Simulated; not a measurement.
# GeN, PBE: a self-consistent calculation at fixed positions

Program: an electronic-structure code (development build), plane waves with its own PAW datasets. The cell is a known structure type with other elements put in, then strained and with its atoms displaced. It was generated, and needn't be a real material.

## Input

Lengths are in Å, energies in eV and positions fractional. Keys for the starting density, mixing and convergence are left out.

```yaml
crystal:
  lattice:
    - [0.012472, 2.232185, 2.224283]
    - [2.253856, 0.002276, 2.234479]
    - [2.243036, 2.231562, 0.013096]
  atoms:
    - { symbol: Ge, position: [0.007885, 0.99479, 0.001323] }
    - { symbol: "N", position: [0.514774, 0.480305, 0.522398] }
kpoints:
  mp_grid: { grid: [7, 7, 7], shift: [0.0, 0.5, 0.0] }
magnetization:
  spin_polarized: false
scf:
  occupations: { method: cold, width: 0.0282 }
  lower_state_search: "off"
hamiltonian:
  pseudopotentials: { kind: paw }
  xc: pbe
basis:
  ecutwfc: 420
```

## Result

- Free energy: -4677.6224 eV per cell, -2338.8112 eV per atom (its zero depends on the PAW datasets)
- Energy extrapolated to zero smearing: -4677.6224 eV per cell
- Valence electrons: 19
- k-points at the start of the run: 172
- Spin: not polarised

Electrons near each atom are the smooth valence density's integral over a sphere (radii in Å: Ge 1.40, N 1.02). The spheres may overlap, only waves up to 11 Å⁻¹ are summed, and the values aren't ionic charges.

| Atom | Electrons |
|---|---|
| Ge 1 | 13.16 |
| N 2 | 4.83 |

Long-wave Fourier components of the smooth valence density, as its integral over the cell times exp(-iG·r), in electrons:

| h k l | d, Å | Re | Im |
|---|---|---|---|
| 1 1 1 | 2.588 | 5.84 | 0.10 |
| 0 1 0 | 2.584 | 5.84 | -0.07 |
| 1 0 0 | 2.569 | 5.82 | -0.16 |
| 0 0 1 | 2.568 | 5.84 | 0.33 |
| 0 1 1 | 2.242 | 10.5 | 0.15 |
| 1 0 1 | 2.231 | 10.3 | -1.04 |
| 1 1 0 | 2.223 | 10.4 | -0.05 |
| 1 2 1 | 1.587 | 7.14 | 0.06 |
| 1 1 2 | 1.582 | 7.07 | -0.49 |
| 1 -1 0 | 1.581 | 7.05 | -0.74 |
| 2 1 1 | 1.576 | 7.03 | -0.67 |
| 0 1 -1 | 1.573 | 7.01 | 0.54 |
| 1 0 -1 | 1.570 | 7.04 | -0.19 |
| 1 2 2 | 1.355 | 4.35 | 0.09 |

This state isn't known to be the ground state.
